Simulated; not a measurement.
# SAuGe3, PBE: a self-consistent calculation at fixed positions

Program: an electronic-structure code (development build), plane waves with its own PAW datasets. The cell is a known structure type with other elements put in, then strained and with its atoms displaced. It was generated, and needn't be a real material.

## Input

Lengths are in Å, energies in eV and positions fractional. Keys for the starting density, mixing and convergence are left out.

```yaml
crystal:
  lattice:
    - [0.035783, 4.409092, 0.072518]
    - [4.550536, 0.035783, 0.039806]
    - [2.24891, 2.141824, -4.781645]
  atoms:
    - { symbol: S, position: [0.985519, 0.000669, 0.002581] }
    - { symbol: Au, position: [0.346763, 0.345905, 0.295547] }
    - { symbol: Ge, position: [0.582191, 0.602928, 0.803709] }
    - { symbol: Ge, position: [0.261354, 0.738814, 0.505657] }
    - { symbol: Ge, position: [0.750036, 0.268756, 0.495338] }
kpoints:
  mp_grid: { grid: [5, 4, 4], shift: [0.0, 0.0, 0.5] }
magnetization:
  spin_polarized: false
scf:
  occupations: { method: fermi_dirac }
  lower_state_search: "off"
hamiltonian:
  pseudopotentials: { kind: paw }
  xc: pbe
basis:
  ecutwfc: 420
```

## Result

- Free energy: -26933.9281 eV per cell, -5386.7856 eV per atom (its zero depends on the PAW datasets)
- Energy extrapolated to zero smearing: -26933.8702 eV per cell
- Valence electrons: 67
- k-points at the start of the run: 40
- Spin: not polarised

Electrons near each atom are the smooth valence density's integral over a sphere (radii in Å: S 1.32, Au 1.40, Ge 1.40). The spheres may overlap, only waves up to 11 Å⁻¹ are summed, and the values aren't ionic charges.

| Atom | Electrons |
|---|---|
| S 1 | 5.00 |
| Au 2 | 18.19 |
| Ge 3 | 12.95 |
| Ge 4 | 12.94 |
| Ge 5 | 12.98 |

Long-wave Fourier components of the smooth valence density, as its integral over the cell times exp(-iG·r), in electrons:

| h k l | d, Å | Re | Im |
|---|---|---|---|
| 0 0 1 | 4.835 | -19.6 | -3.73 |
| 0 1 0 | 4.145 | -15.3 | -5.16 |
| 0 1 1 | 4.089 | -13.1 | 4.89 |
| 1 0 0 | 4.061 | -14.8 | -5.92 |
| 1 0 1 | 3.961 | -11.9 | 4.04 |
| 1 1 1 | 3.190 | 5.25 | 3.05 |
| 1 -1 0 | 3.141 | 5.20 | 1.73 |
| 1 1 0 | 2.708 | 20.0 | 0.70 |
| 0 1 -1 | 2.652 | 16.9 | 5.27 |
| 1 -1 -1 | 2.648 | 20.9 | 2.03 |
| 1 0 -1 | 2.643 | 13.4 | 5.75 |
| 1 -1 1 | 2.620 | 18.3 | -1.23 |
| 1 1 2 | 2.620 | 19.7 | -2.51 |
| 0 1 2 | 2.609 | 13.0 | -4.70 |

This state isn't known to be the ground state.
